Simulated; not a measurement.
# SnK2Cl6, r2SCAN with spin-orbit coupling: a self-consistent calculation at fixed positions

Program: an electronic-structure code (development build), plane waves with its own PAW datasets. The cell is a known structure type with other elements put in, at an estimated volume. It was generated, and needn't be a real material.

## Input

Lengths are in Å, energies in eV and positions fractional. Keys for the starting density, mixing and convergence are left out.

```yaml
crystal:
  lattice:
    - [0.0, 5.002757, 5.002757]
    - [5.002757, 0.0, 5.002757]
    - [5.002757, 5.002757, 0.0]
  atoms:
    - { symbol: Sn, position: [0.0, 0.0, 0.0] }
    - { symbol: K, position: [0.25, 0.25, 0.25] }
    - { symbol: K, position: [0.75, 0.75, 0.75] }
    - { symbol: Cl, position: [0.77, 0.23, 0.23] }
    - { symbol: Cl, position: [0.23, 0.77, 0.23] }
    - { symbol: Cl, position: [0.23, 0.77, 0.77] }
    - { symbol: Cl, position: [0.77, 0.23, 0.77] }
    - { symbol: Cl, position: [0.23, 0.23, 0.77] }
    - { symbol: Cl, position: [0.77, 0.77, 0.23] }
kpoints:
  mp_grid: { grid: [3, 3, 3], shift: [0.0, 0.0, 0.0] }
magnetization:
  noncollinear: true
  spin_orbit: true
scf:
  occupations: { method: fermi_dirac }
hamiltonian:
  pseudopotentials: { kind: paw_fr }
  xc: r2scan
basis:
  ecutwfc: 500
```

## Result

- Free energy: -15625.8553 eV per cell, -1736.2061 eV per atom (its zero depends on the PAW datasets)
- Energy extrapolated to zero smearing: -15625.8553 eV per cell
- Valence electrons: 74
- k-points at the start of the run: 4
- Spin: spinor wavefunctions, with every site's spin moment under 0.01 μB

Electrons near each atom are the smooth valence density's integral over a sphere (radii in Å: Sn 1.40, K 1.40, Cl 1.28). The spheres may overlap, only waves up to 11 Å⁻¹ are summed, and the values aren't ionic charges.

| Atom | Electrons |
|---|---|
| Sn 1 | 12.77 |
| K 2 | 7.78 |
| K 3 | 7.78 |
| Cl 4 | 6.33 |
| Cl 5 | 6.33 |
| Cl 6 | 6.33 |
| Cl 7 | 6.33 |
| Cl 8 | 6.33 |
| Cl 9 | 6.33 |

Long-wave Fourier components of the smooth valence density, as its integral over the cell times exp(-iG·r), in electrons:

| h k l | d, Å | Re | Im |
|---|---|---|---|
| 0 0 1 | 5.777 | 16.0 | 0.00 |
| 0 1 0 | 5.777 | 16.0 | 0.00 |
| 1 0 0 | 5.777 | 16.0 | 0.00 |
| 1 1 1 | 5.777 | 16.0 | 0.00 |
| 0 1 1 | 5.003 | 8.52 | 0.00 |
| 1 0 1 | 5.003 | 8.52 | 0.00 |
| 1 1 0 | 5.003 | 8.52 | 0.00 |
| 0 1 -1 | 3.538 | 12.4 | 0.00 |
| 1 0 -1 | 3.538 | 12.4 | 0.00 |
| 1 1 2 | 3.538 | 12.4 | 0.00 |
| 1 2 1 | 3.538 | 12.4 | 0.00 |
| 1 -1 0 | 3.538 | 12.4 | 0.00 |
| 2 1 1 | 3.538 | 12.4 | 0.00 |
| 0 1 2 | 3.017 | 7.22 | 0.00 |

This state isn't known to be the ground state.
